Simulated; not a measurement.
# Zn9Se9Ag2Br2N2H6, a composed functional: a self-consistent calculation at fixed positions

Program: an electronic-structure code (development build), plane waves with its own PAW datasets. The cell is a stack of two films. It was generated, and needn't be a real material.

## Input

Lengths are in Å, energies in eV and positions fractional. Keys for the starting density, mixing and convergence are left out.

```yaml
crystal:
  lattice:
    - [3.894693, -0.000158, 0.007537]
    - [-0.925036, -5.920781, -0.045222]
    - [0.041648, 0.157579, 21.533591]
  atoms:
    - { symbol: Zn, position: [0.493044, 0.384208, 0.01698] }
    - { symbol: Zn, position: [0.201478, 0.847706, 0.088361] }
    - { symbol: Zn, position: [0.952955, 0.290284, 0.163564] }
    - { symbol: Zn, position: [0.656469, 0.763315, 0.233644] }
    - { symbol: Zn, position: [0.40168, 0.207221, 0.305066] }
    - { symbol: Zn, position: [0.115494, 0.66131, 0.378448] }
    - { symbol: Zn, position: [0.86177, 0.11914, 0.448991] }
    - { symbol: Zn, position: [0.577393, 0.565148, 0.523379] }
    - { symbol: Zn, position: [0.303364, 0.023278, 0.595324] }
    - { symbol: Se, position: [0.861025, 0.1249, 0.0559] }
    - { symbol: Se, position: [0.577058, 0.565072, 0.126428] }
    - { symbol: Se, position: [0.292239, 0.030065, 0.199059] }
    - { symbol: Se, position: [0.040016, 0.479299, 0.269514] }
    - { symbol: Se, position: [0.768535, 0.935693, 0.340416] }
    - { symbol: Se, position: [0.477337, 0.383318, 0.412996] }
    - { symbol: Se, position: [0.223566, 0.830903, 0.488255] }
    - { symbol: Se, position: [0.940925, 0.295166, 0.558724] }
    - { symbol: Se, position: [0.649617, 0.746966, 0.632858] }
    - { symbol: Ag, position: [0.555169, 0.096984, 0.950951] }
    - { symbol: Ag, position: [0.852171, 0.60001, 0.932395] }
    - { symbol: Br, position: [0.123694, 0.097938, 0.867528] }
    - { symbol: Br, position: [0.093702, 0.592688, 0.706932] }
    - { symbol: "N", position: [0.583151, 0.104747, 0.729899] }
    - { symbol: "N", position: [0.597468, 0.599548, 0.84419] }
    - { symbol: H, position: [0.458129, 0.084799, 0.772441] }
    - { symbol: H, position: [0.736531, 0.589276, 0.805529] }
    - { symbol: H, position: [0.726677, 0.234302, 0.72976] }
    - { symbol: H, position: [0.468482, 0.73653, 0.847256] }
    - { symbol: H, position: [0.480284, 0.447497, 0.8453] }
    - { symbol: H, position: [0.730126, 0.948152, 0.730072] }
kpoints:
  mp_grid: { grid: [5, 3, 1], shift: [0.5, 0.5, 0.0] }
magnetization:
  spin_polarized: false
scf:
  occupations: { method: gaussian, width: 0.0429 }
  lower_state_search: "off"
hamiltonian:
  pseudopotentials: { kind: paw }
  xc: { exchange: { pbe: 0.46, rpw86: 0.54 }, correlation: pbe }
basis:
  ecutwfc: 420
```

## Result

- Free energy: -101104.8468 eV per cell, -3370.1616 eV per atom (its zero depends on the PAW datasets)
- Energy extrapolated to zero smearing: -101104.8413 eV per cell
- Valence electrons: 320
- k-points at the start of the run: 8
- Spin: not polarised

Electrons near each atom are the smooth valence density's integral over a sphere (radii in Å: Zn 1.40, Se 1.40, Ag 1.40, Br 1.40, N 1.02, H 0.66). The spheres may overlap, only waves up to 11 Å⁻¹ are summed, and the values aren't ionic charges.

| Atom | Electrons |
|---|---|
| Zn 1 | 11.46 |
| Zn 2 | 11.15 |
| Zn 3 | 11.37 |
| Zn 4 | 11.29 |
| Zn 5 | 11.34 |
| Zn 6 | 11.29 |
| Zn 7 | 11.24 |
| Zn 8 | 11.30 |
| Zn 9 | 11.17 |
| Se 10 | 15.20 |
| Se 11 | 15.14 |
| Se 12 | 15.25 |
| Se 13 | 15.18 |
| Se 14 | 15.20 |
| Se 15 | 15.18 |
| Se 16 | 15.17 |
| Se 17 | 15.07 |
| Se 18 | 14.92 |
| Ag 19 | 18.19 |
| Ag 20 | 18.02 |
| Br 21 | 6.14 |
| Br 22 | 6.06 |
| N 23 | 5.43 |
| N 24 | 5.58 |
| H 25 | 0.94 |
| H 26 | 1.00 |
| H 27 | 1.26 |
| H 28 | 0.93 |
| H 29 | 1.09 |
| H 30 | 0.73 |

Long-wave Fourier components of the smooth valence density, as its integral over the cell times exp(-iG·r), in electrons:

| h k l | d, Å | Re | Im |
|---|---|---|---|
| 0 0 1 | 21.532 | -9.12 | -57.4 |
| 0 0 2 | 10.766 | 35.9 | -7.43 |
| 0 0 3 | 7.177 | 4.57 | 24.7 |
| 0 1 0 | 5.920 | 4.28 | -3.87 |
| 0 1 -1 | 5.730 | 9.26 | -13.3 |
| 0 1 1 | 5.687 | -9.75 | -14.3 |
| 0 0 4 | 5.383 | -6.46 | 8.30 |
| 0 1 -2 | 5.220 | -3.78 | -5.90 |
| 0 1 2 | 5.156 | 4.40 | -21.0 |
| 0 1 -3 | 4.600 | 12.5 | -2.99 |
| 0 1 3 | 4.535 | 4.25 | -4.27 |
| 0 0 5 | 4.306 | -6.32 | 13.4 |
| 0 1 -4 | 4.012 | 11.1 | -16.5 |
| 0 1 4 | 3.954 | -6.80 | -22.0 |

This state isn't known to be the ground state.
